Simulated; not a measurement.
# Pd2Sb2, RPBE: a self-consistent calculation at fixed positions

Program: an electronic-structure code (development build), plane waves with its own PAW datasets. The cell is strained, with displaced atoms. It was generated, and needn't be a real material.

## Input

Lengths are in Å, energies in eV and positions fractional. Keys for the starting density, mixing and convergence are left out.

```yaml
crystal:
  lattice:
    - [2.043504, 3.506727, -0.006387]
    - [-2.033048, 3.50069, -0.008023]
    - [0.002243, -0.011411, 5.571685]
  atoms:
    - { symbol: Pd, position: [0.977906, 0.037466, 0.998486] }
    - { symbol: Pd, position: [0.006721, 0.968798, 0.512757] }
    - { symbol: Sb, position: [0.3179, 0.353241, 0.26553] }
    - { symbol: Sb, position: [0.662084, 0.692302, 0.798584] }
kpoints:
  mp_grid: { grid: [5, 5, 3], shift: [0.0, 0.0, 0.0] }
magnetization:
  spin_polarized: false
scf:
  occupations: { method: fermi_dirac }
  lower_state_search: "off"
hamiltonian:
  pseudopotentials: { kind: paw }
  xc: rpbe
basis:
  ecutwfc: 420
```

## Result

- Free energy: -26948.6670 eV per cell, -6737.1668 eV per atom (its zero depends on the PAW datasets)
- Energy extrapolated to zero smearing: -26948.6316 eV per cell
- Valence electrons: 66
- k-points at the start of the run: 38
- Spin: not polarised

Electrons near each atom are the smooth valence density's integral over a sphere (radii in Å: Pd 1.40, Sb 1.40). The spheres may overlap, only waves up to 11 Å⁻¹ are summed, and the values aren't ionic charges.

| Atom | Electrons |
|---|---|
| Pd 1 | 17.61 |
| Pd 2 | 17.45 |
| Sb 3 | 13.15 |
| Sb 4 | 13.22 |

Long-wave Fourier components of the smooth valence density, as its integral over the cell times exp(-iG·r), in electrons:

| h k l | d, Å | Re | Im |
|---|---|---|---|
| 0 0 1 | 5.572 | 2.57 | 0.89 |
| 1 0 0 | 3.528 | 16.6 | 0.66 |
| 0 1 0 | 3.519 | 15.9 | 0.89 |
| 1 1 0 | 3.504 | 15.0 | 1.62 |
| 1 0 -1 | 2.983 | 14.0 | 4.88 |
| 0 1 -1 | 2.979 | 14.5 | -5.17 |
| 1 0 1 | 2.979 | -16.2 | 5.39 |
| 0 1 1 | 2.972 | -15.4 | 1.48 |
| 1 1 -1 | 2.971 | -15.2 | -5.82 |
| 1 1 1 | 2.961 | 13.0 | -5.64 |
| 0 0 2 | 2.786 | 6.85 | 4.87 |
| 1 0 -2 | 2.188 | 24.1 | 5.71 |
| 0 1 -2 | 2.187 | 24.2 | 3.01 |
| 1 0 2 | 2.185 | 19.8 | -1.55 |

This state isn't known to be the ground state.
